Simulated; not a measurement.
# Te2Co2Dy2, a composed functional: a self-consistent calculation at fixed positions

Program: an electronic-structure code (development build), plane waves with its own PAW datasets. The cell is a known structure type with other elements put in, at an estimated volume. It was generated, and needn't be a real material.

## Input

Lengths are in Å, energies in eV and positions fractional. Keys for the starting density, mixing and convergence are left out.

```yaml
crystal:
  lattice:
    - [4.020871, 0.0, 0.0]
    - [0.0, 4.020871, 0.0]
    - [0.0, 0.0, 8.619537]
  atoms:
    - { symbol: Te, position: [0.0, 0.5, 0.6287] }
    - { symbol: Te, position: [0.5, 0.0, 0.3713] }
    - { symbol: Co, position: [0.0, 0.0, 0.0], spin: 3.0 }
    - { symbol: Co, position: [0.5, 0.5, 0.0], spin: -3.0 }
    - { symbol: Dy, position: [0.0, 0.5, 0.2734], spin: 5.0 }
    - { symbol: Dy, position: [0.5, 0.0, 0.7266], spin: 5.0 }
kpoints:
  mp_grid: { grid: [5, 5, 2], shift: [0, 0, 0] }
magnetization:
  spin_polarized: true
scf:
  occupations: { method: gaussian, width: 0.0427 }
hamiltonian:
  pseudopotentials: { kind: paw }
  xc:
    exchange: pbe
    correlation: pbe
    exx: [{ coeff: 0.256, omega: 0.693 }, { coeff: 0.043 }]
basis:
  ecutwfc: 420
```

## Result

- Free energy: -45431.9797 eV per cell, -7571.9966 eV per atom (its zero depends on the PAW datasets)
- Energy extrapolated to zero smearing: -45431.9797 eV per cell
- Valence electrons: 106
- k-points at the start of the run: 12
- Spin: collinear
- Total spin moment of the cell: about 10.1 μB

Electrons near each atom are the smooth valence density's integral over a sphere (radii in Å: Te 1.40, Co 1.39, Dy 1.40). The spheres may overlap, only waves up to 11 Å⁻¹ are summed, and the values aren't ionic charges. The spin moments are the program's own, from other spheres that don't overlap.

| Atom | Electrons | Spin moment, μB |
|---|---|---|
| Te 1 | 14.36 | -0.04 |
| Te 2 | 14.36 | -0.04 |
| Co 3 | 16.07 | 2.03 |
| Co 4 | 16.08 | -2.00 |
| Dy 5 | 17.79 | 5.04 |
| Dy 6 | 17.79 | 5.04 |

Long-wave Fourier components of the smooth valence density, as its integral over the cell times exp(-iG·r), in electrons:

| h k l | d, Å | Re | Im |
|---|---|---|---|
| 0 0 1 | 8.620 | 6.66 | 0.00 |
| 0 0 2 | 4.310 | -1.53 | 0.00 |
| 0 1 0 | 4.021 | -0.02 | 0.00 |
| 1 0 0 | 4.021 | -0.02 | 0.00 |
| 0 1 1 | 3.644 | -0.01 | 12.1 |
| 0 1 -1 | 3.644 | -0.01 | -12.1 |
| 1 0 1 | 3.644 | -0.01 | -12.1 |
| 1 0 -1 | 3.644 | -0.01 | 12.1 |
| 0 1 2 | 2.940 | -0.01 | 11.3 |
| 0 1 -2 | 2.940 | -0.01 | -11.3 |
| 1 0 2 | 2.940 | -0.01 | -11.3 |
| 1 0 -2 | 2.940 | -0.01 | 11.3 |
| 0 0 3 | 2.873 | 48.8 | 0.00 |
| 1 1 0 | 2.843 | -17.5 | 0.00 |

This state isn't known to be the ground state. An open f shell has many self-consistent states, and a run often ends in a higher one.
